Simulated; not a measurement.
# Sb4As2S4, a composed functional: a self-consistent calculation at fixed positions

Program: an electronic-structure code (development build), plane waves with its own PAW datasets. The cell is a known structure type with other elements put in, at an estimated volume, with no exact symmetry. It was generated, and needn't be a real material.

## Input

Lengths are in Å, energies in eV and positions fractional. Keys for the starting density, mixing and convergence are left out.

```yaml
crystal:
  lattice:
    - [0.04077443, 3.97298654, -0.01262266]
    - [5.58680226, -1.93113493, 0.08218844]
    - [-0.18828029, 2.02202656, -11.42501632]
  atoms:
    - { symbol: Sb, position: [0.028231, 0.717195, 0.819368] }
    - { symbol: Sb, position: [0.120359, 0.305247, 0.173343] }
    - { symbol: Sb, position: [0.863299, 0.216982, 0.585067] }
    - { symbol: Sb, position: [0.097612, 0.773317, 0.430617] }
    - { symbol: As, position: [0.436499, 0.795816, 0.987274] }
    - { symbol: As, position: [0.605488, 0.241222, 0.0462] }
    - { symbol: S, position: [0.230262, 0.196017, 0.775549] }
    - { symbol: S, position: [0.623381, 0.771003, 0.222381] }
    - { symbol: S, position: [0.677716, 0.795246, 0.560902] }
    - { symbol: S, position: [0.414898, 0.23589, 0.420354] }
kpoints:
  mp_grid: { grid: [5, 3, 2], shift: [0.5, 0.5, 0.0] }
magnetization:
  spin_polarized: false
scf:
  occupations: { method: methfessel_paxton, width: 0.119 }
  lower_state_search: "off"
hamiltonian:
  pseudopotentials: { kind: paw }
  xc: { exchange: { slater: 0.21, rpw86: 0.79 }, correlation: pbe }
basis:
  ecutwfc: 420
```

## Result

- Free energy: -39245.9808 eV per cell, -3924.5981 eV per atom (its zero depends on the PAW datasets)
- Energy extrapolated to zero smearing: -39245.9804 eV per cell
- Valence electrons: 114
- k-points at the start of the run: 16
- Spin: not polarised

Electrons near each atom are the smooth valence density's integral over a sphere (radii in Å: Sb 1.40, As 1.40, S 1.32). The spheres may overlap, only waves up to 11 Å⁻¹ are summed, and the values aren't ionic charges.

| Atom | Electrons |
|---|---|
| Sb 1 | 12.91 |
| Sb 2 | 13.10 |
| Sb 3 | 12.99 |
| Sb 4 | 13.29 |
| As 5 | 13.84 |
| As 6 | 14.18 |
| S 7 | 5.10 |
| S 8 | 5.07 |
| S 9 | 5.73 |
| S 10 | 5.23 |

Long-wave Fourier components of the smooth valence density, as its integral over the cell times exp(-iG·r), in electrons:

| h k l | d, Å | Re | Im |
|---|---|---|---|
| 0 0 1 | 11.415 | 7.45 | -2.08 |
| 0 0 2 | 5.707 | 19.6 | -6.52 |
| 0 1 0 | 5.604 | 5.95 | 0.14 |
| 0 1 -1 | 5.095 | 5.82 | -4.08 |
| 0 1 1 | 4.968 | -12.8 | 2.25 |
| 0 1 -2 | 4.064 | 42.6 | 1.97 |
| 0 1 2 | 3.936 | -24.9 | 3.02 |
| 0 0 3 | 3.805 | -9.47 | -7.41 |
| 1 0 0 | 3.721 | 6.71 | -4.04 |
| 1 0 1 | 3.715 | -25.8 | 3.43 |
| 1 -1 1 | 3.682 | -0.33 | -2.08 |
| 1 -1 0 | 3.662 | -15.6 | 0.26 |
| 1 0 -1 | 3.383 | -15.2 | -11.4 |
| 1 0 2 | 3.371 | -3.79 | 12.9 |

This state isn't known to be the ground state.
